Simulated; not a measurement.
# Se4Zr2, BLYP: a self-consistent calculation at fixed positions

Program: an electronic-structure code (development build), plane waves with its own PAW datasets. The cell is a known structure type with other elements put in, at an estimated volume. It was generated, and needn't be a real material.

## Input

Lengths are in Å, energies in eV and positions fractional. Keys for the starting density, mixing and convergence are left out.

```yaml
crystal:
  lattice:
    - [3.943175, 0.0, 0.0]
    - [0.0, 3.943175, 0.0]
    - [0.0, 0.0, 8.056746]
  atoms:
    - { symbol: Se, position: [0.0, 0.0, 0.0] }
    - { symbol: Se, position: [0.5, 0.5, 0.0] }
    - { symbol: Se, position: [0.5, 0.0, 0.63] }
    - { symbol: Se, position: [0.0, 0.5, 0.37] }
    - { symbol: Zr, position: [0.5, 0.0, 0.27] }
    - { symbol: Zr, position: [0.0, 0.5, 0.73] }
kpoints:
  mp_grid: { grid: [5, 5, 3], shift: [0.5, 0.5, 0.5] }
magnetization:
  spin_polarized: false
scf:
  occupations: { method: fermi_dirac }
  lower_state_search: "off"
hamiltonian:
  pseudopotentials: { kind: paw }
  xc: blyp
total_charge: 1
basis:
  ecutwfc: 420
```

## Result

- Free energy: -30332.6630 eV per cell, -5055.4438 eV per atom (its zero depends on the PAW datasets)
- Energy extrapolated to zero smearing: -30332.6199 eV per cell
- Valence electrons: 87
- k-points at the start of the run: 12
- Spin: not polarised

Electrons near each atom are the smooth valence density's integral over a sphere (radii in Å: Se 1.40, Zr 1.40). The spheres may overlap, only waves up to 11 Å⁻¹ are summed, and the values aren't ionic charges.

| Atom | Electrons |
|---|---|
| Se 1 | 15.00 |
| Se 2 | 15.00 |
| Se 3 | 15.06 |
| Se 4 | 15.06 |
| Zr 5 | 9.71 |
| Zr 6 | 9.71 |

Long-wave Fourier components of the smooth valence density, as its integral over the cell times exp(-iG·r), in electrons:

| h k l | d, Å | Re | Im |
|---|---|---|---|
| 0 0 1 | 8.057 | 6.77 | 0.00 |
| 0 0 2 | 4.028 | 8.88 | 0.00 |
| 0 1 1 | 3.542 | 0.00 | 3.81 |
| 0 1 -1 | 3.542 | 0.00 | -3.81 |
| 1 0 1 | 3.542 | 0.00 | -3.81 |
| 1 0 -1 | 3.542 | 0.00 | 3.81 |
| 0 1 2 | 2.818 | 0.00 | -18.3 |
| 0 1 -2 | 2.818 | 0.00 | 18.3 |
| 1 0 2 | 2.818 | 0.00 | 18.3 |
| 1 0 -2 | 2.818 | 0.00 | -18.3 |
| 1 1 0 | 2.788 | -10.7 | 0.00 |
| 1 -1 0 | 2.788 | -10.7 | 0.00 |
| 0 0 3 | 2.686 | 39.3 | 0.00 |
| 1 1 1 | 2.635 | 34.8 | 0.00 |

This state isn't known to be the ground state.
